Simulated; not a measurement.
# YCl6LiCs2, PBEsol: a self-consistent calculation at fixed positions

Program: an electronic-structure code (development build), plane waves with its own PAW datasets. The cell is strained, with displaced atoms. It was generated, and needn't be a real material.

## Input

Lengths are in Å, energies in eV and positions fractional. Keys for the starting density, mixing and convergence are left out.

```yaml
crystal:
  lattice:
    - [0.021624, 5.125154, 5.122949]
    - [5.279333, 0.000683, 5.14389]
    - [5.363717, 5.230478, -0.0837]
  atoms:
    - { symbol: "Y", position: [0.041062, 0.97989, 0.970955] }
    - { symbol: Cl, position: [0.749618, 0.277095, 0.21901] }
    - { symbol: Cl, position: [0.243387, 0.756001, 0.273231] }
    - { symbol: Cl, position: [0.267439, 0.747158, 0.769198] }
    - { symbol: Cl, position: [0.740855, 0.22904, 0.743353] }
    - { symbol: Cl, position: [0.221653, 0.28179, 0.726913] }
    - { symbol: Cl, position: [0.732377, 0.740169, 0.274135] }
    - { symbol: Li, position: [0.506141, 0.513936, 0.503427] }
    - { symbol: Cs, position: [0.250054, 0.283478, 0.236587] }
    - { symbol: Cs, position: [0.727126, 0.75057, 0.756934] }
kpoints:
  mp_grid: { grid: [3, 3, 3], shift: [0.5, 0.5, 0.5] }
magnetization:
  spin_polarized: false
scf:
  occupations: { method: fermi_dirac }
  lower_state_search: "off"
hamiltonian:
  pseudopotentials: { kind: paw }
  xc: pbesol
basis:
  ecutwfc: 420
```

## Result

- Free energy: -21555.1820 eV per cell, -2155.5182 eV per atom (its zero depends on the PAW datasets)
- Energy extrapolated to zero smearing: -21555.1820 eV per cell
- Valence electrons: 74
- k-points at the start of the run: 14
- Spin: not polarised

Electrons near each atom are the smooth valence density's integral over a sphere (radii in Å: Y 1.40, Cl 1.28, Li 1.40, Cs 1.40). The spheres may overlap, only waves up to 11 Å⁻¹ are summed, and the values aren't ionic charges.

| Atom | Electrons |
|---|---|
| Y 1 | 8.93 |
| Cl 2 | 6.19 |
| Cl 3 | 6.22 |
| Cl 4 | 6.33 |
| Cl 5 | 6.21 |
| Cl 6 | 6.24 |
| Cl 7 | 6.21 |
| Li 8 | 2.66 |
| Cs 9 | 6.68 |
| Cs 10 | 6.68 |

Long-wave Fourier components of the smooth valence density, as its integral over the cell times exp(-iG·r), in electrons:

| h k l | d, Å | Re | Im |
|---|---|---|---|
| 0 0 1 | 6.133 | 5.92 | 1.60 |
| 0 1 0 | 6.004 | 3.10 | 1.56 |
| 1 1 1 | 6.002 | 7.47 | 0.50 |
| 1 0 0 | 5.969 | 4.58 | -1.86 |
| 0 1 1 | 5.310 | 9.23 | 2.85 |
| 1 0 1 | 5.176 | 9.18 | -0.43 |
| 1 1 0 | 5.174 | 9.65 | -2.20 |
| 1 1 2 | 3.744 | 8.20 | 2.39 |
| 1 0 -1 | 3.728 | 7.30 | -2.03 |
| 0 1 -1 | 3.696 | 7.60 | -2.93 |
| 1 2 1 | 3.684 | 7.12 | 1.94 |
| 1 -1 0 | 3.670 | 6.91 | 0.80 |
| 2 1 1 | 3.623 | 7.50 | -5.24 |
| 0 1 2 | 3.221 | -2.22 | 3.16 |

This state isn't known to be the ground state.
